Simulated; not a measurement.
# YV2O8K3, a composed functional: a self-consistent calculation at fixed positions

Program: an electronic-structure code (development build), plane waves with its own PAW datasets. The cell is strained, with displaced atoms. It was generated, and needn't be a real material.

## Input

Lengths are in Å, energies in eV and positions fractional. Keys for the starting density, mixing and convergence are left out.

```yaml
crystal:
  lattice:
    - [5.96925799, 0.01054362, -0.14428256]
    - [-2.97549795, 4.97310036, 0.06084461]
    - [-0.1869286, -0.0168998, 7.51831298]
  atoms:
    - { symbol: "Y", position: [0.98395164, 0.99851444, 0.49457827] }
    - { symbol: V, position: [0.69037794, 0.35693287, 0.74654649] }
    - { symbol: V, position: [0.31474116, 0.65226195, 0.24513754] }
    - { symbol: O, position: [0.63668301, 0.32839032, 0.96109429] }
    - { symbol: O, position: [0.33045249, 0.68191488, 0.04477289] }
    - { symbol: O, position: [0.33941478, 0.15839294, 0.66613122] }
    - { symbol: O, position: [0.82956602, 0.18814599, 0.66701975] }
    - { symbol: O, position: [0.80943676, 0.62502101, 0.65851112] }
    - { symbol: O, position: [0.1715357, 0.35853176, 0.32211811] }
    - { symbol: O, position: [0.17692887, 0.81197661, 0.32526148] }
    - { symbol: O, position: [0.64989043, 0.82299362, 0.3198451] }
    - { symbol: K, position: [0.6444887, 0.30758949, 0.28938535] }
    - { symbol: K, position: [0.33247386, 0.65656112, 0.71176141] }
    - { symbol: K, position: [0.00017108, 0.9962155, 0.00576906] }
kpoints:
  mp_grid: { grid: [4, 4, 3], shift: [0.0, 0.5, 0.5] }
magnetization:
  spin_polarized: false
scf:
  occupations: { method: fermi_dirac, width: 0.1066 }
  lower_state_search: "off"
hamiltonian:
  pseudopotentials: { kind: paw }
  xc:
    exchange: { pbe: { weight: 1.0, kappa: 1.0, mu: 0.2085 } }
    correlation: lda
basis:
  ecutwfc: 420
```

## Result

- Free energy: -19044.1329 eV per cell, -1360.2952 eV per atom (its zero depends on the PAW datasets)
- Energy extrapolated to zero smearing: -19044.1329 eV per cell
- Valence electrons: 112
- k-points at the start of the run: 24
- Spin: not polarised

Electrons near each atom are the smooth valence density's integral over a sphere (radii in Å: Y 1.40, V 1.40, O 0.95, K 1.40). The spheres may overlap, only waves up to 11 Å⁻¹ are summed, and the values aren't ionic charges.

| Atom | Electrons |
|---|---|
| Y 1 | 9.13 |
| V 2 | 15.70 |
| V 3 | 16.32 |
| O 4 | 5.75 |
| O 5 | 5.95 |
| O 6 | 5.71 |
| O 7 | 5.80 |
| O 8 | 6.07 |
| O 9 | 5.94 |
| O 10 | 5.82 |
| O 11 | 5.79 |
| K 12 | 7.89 |
| K 13 | 7.87 |
| K 14 | 7.81 |

Long-wave Fourier components of the smooth valence density, as its integral over the cell times exp(-iG·r), in electrons:

| h k l | d, Å | Re | Im |
|---|---|---|---|
| 0 0 1 | 7.511 | -10.6 | -1.58 |
| 1 0 0 | 5.124 | -3.85 | -0.39 |
| 1 -1 0 | 5.109 | -5.94 | 0.00 |
| 0 1 0 | 4.978 | -6.66 | -0.10 |
| 1 0 -1 | 4.323 | 12.4 | -2.27 |
| 1 -1 -1 | 4.304 | -23.6 | -0.91 |
| 0 1 -1 | 4.158 | -22.2 | 2.94 |
| 1 -1 1 | 4.148 | 13.2 | 0.00 |
| 1 0 1 | 4.148 | -25.4 | -1.69 |
| 0 1 1 | 4.141 | 12.5 | -0.94 |
| 0 0 2 | 3.756 | -24.6 | -2.60 |
| 1 0 -2 | 3.095 | 16.4 | 1.48 |
| 1 -1 -2 | 3.085 | 18.6 | -2.31 |
| 0 1 -2 | 3.005 | 18.8 | -0.84 |

This state isn't known to be the ground state.
